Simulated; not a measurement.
# PbOYb3, PBE with spin-orbit coupling: a self-consistent calculation at fixed positions

Program: an electronic-structure code (development build), plane waves with its own PAW datasets. The cell is strained, with displaced atoms. It was generated, and needn't be a real material.

## Input

Lengths are in Å, energies in eV and positions fractional. Keys for the starting density, mixing and convergence are left out.

```yaml
crystal:
  lattice:
    - [4.823089, -0.019101, 0.026894]
    - [-0.019101, 4.990026, -0.023411]
    - [0.026894, -0.023411, 4.832238]
  atoms:
    - { symbol: Pb, position: [0.993825, 0.998951, 0.012538] }
    - { symbol: O, position: [0.525511, 0.484669, 0.498884] }
    - { symbol: Yb, position: [0.980334, 0.503037, 0.519669], spin: 1, spin_axis: [0.00557, -0.00484, 0.99997] }
    - { symbol: Yb, position: [0.492514, 0.995883, 0.501918], spin: 1, spin_axis: [0.00557, -0.00484, 0.99997] }
    - { symbol: Yb, position: [0.505713, 0.484063, 0.024411], spin: 1, spin_axis: [0.00557, -0.00484, 0.99997] }
kpoints:
  mp_grid: { grid: [4, 4, 4], shift: [0.5, 0.5, 0.5] }
magnetization:
  noncollinear: true
  spin_orbit: true
scf:
  occupations: { method: fermi_dirac, width: 0.0654 }
hamiltonian:
  pseudopotentials: { kind: paw_fr }
  xc: pbe
basis:
  ecutwfc: 420
```

## Result

- Free energy: -53950.0444 eV per cell, -10790.0089 eV per atom (its zero depends on the PAW datasets)
- Energy extrapolated to zero smearing: -53950.0030 eV per cell
- Valence electrons: 92
- k-points at the start of the run: 64
- Spin: spinor wavefunctions, with every site's spin moment under 0.01 μB

Electrons near each atom are the smooth valence density's integral over a sphere (radii in Å: Pb 1.40, O 0.95, Yb 1.40). The spheres may overlap, only waves up to 11 Å⁻¹ are summed, and the values aren't ionic charges.

| Atom | Electrons |
|---|---|
| Pb 1 | 12.18 |
| O 2 | 5.67 |
| Yb 3 | 22.14 |
| Yb 4 | 22.07 |
| Yb 5 | 22.11 |

Long-wave Fourier components of the smooth valence density, as its integral over the cell times exp(-iG·r), in electrons:

| h k l | d, Å | Re | Im |
|---|---|---|---|
| 0 1 0 | 4.990 | -14.7 | -1.58 |
| 0 0 1 | 4.832 | -14.8 | -1.26 |
| 1 0 0 | 4.823 | -14.8 | 3.57 |
| 0 1 -1 | 3.488 | -3.82 | -2.12 |
| 1 -1 0 | 3.481 | -4.41 | -6.31 |
| 0 1 1 | 3.455 | -4.47 | -1.93 |
| 1 1 0 | 3.454 | -4.18 | -1.94 |
| 1 0 1 | 3.433 | -4.06 | 2.86 |
| 1 0 -1 | 3.395 | -3.81 | -5.16 |
| 1 -1 1 | 2.844 | 49.9 | -3.34 |
| 1 1 1 | 2.812 | 50.0 | -0.73 |
| 1 1 -1 | 2.808 | 49.1 | 9.49 |
| 1 -1 -1 | 2.805 | 49.5 | 6.85 |
| 0 2 0 | 2.495 | 53.2 | 3.93 |

This state isn't known to be the ground state.
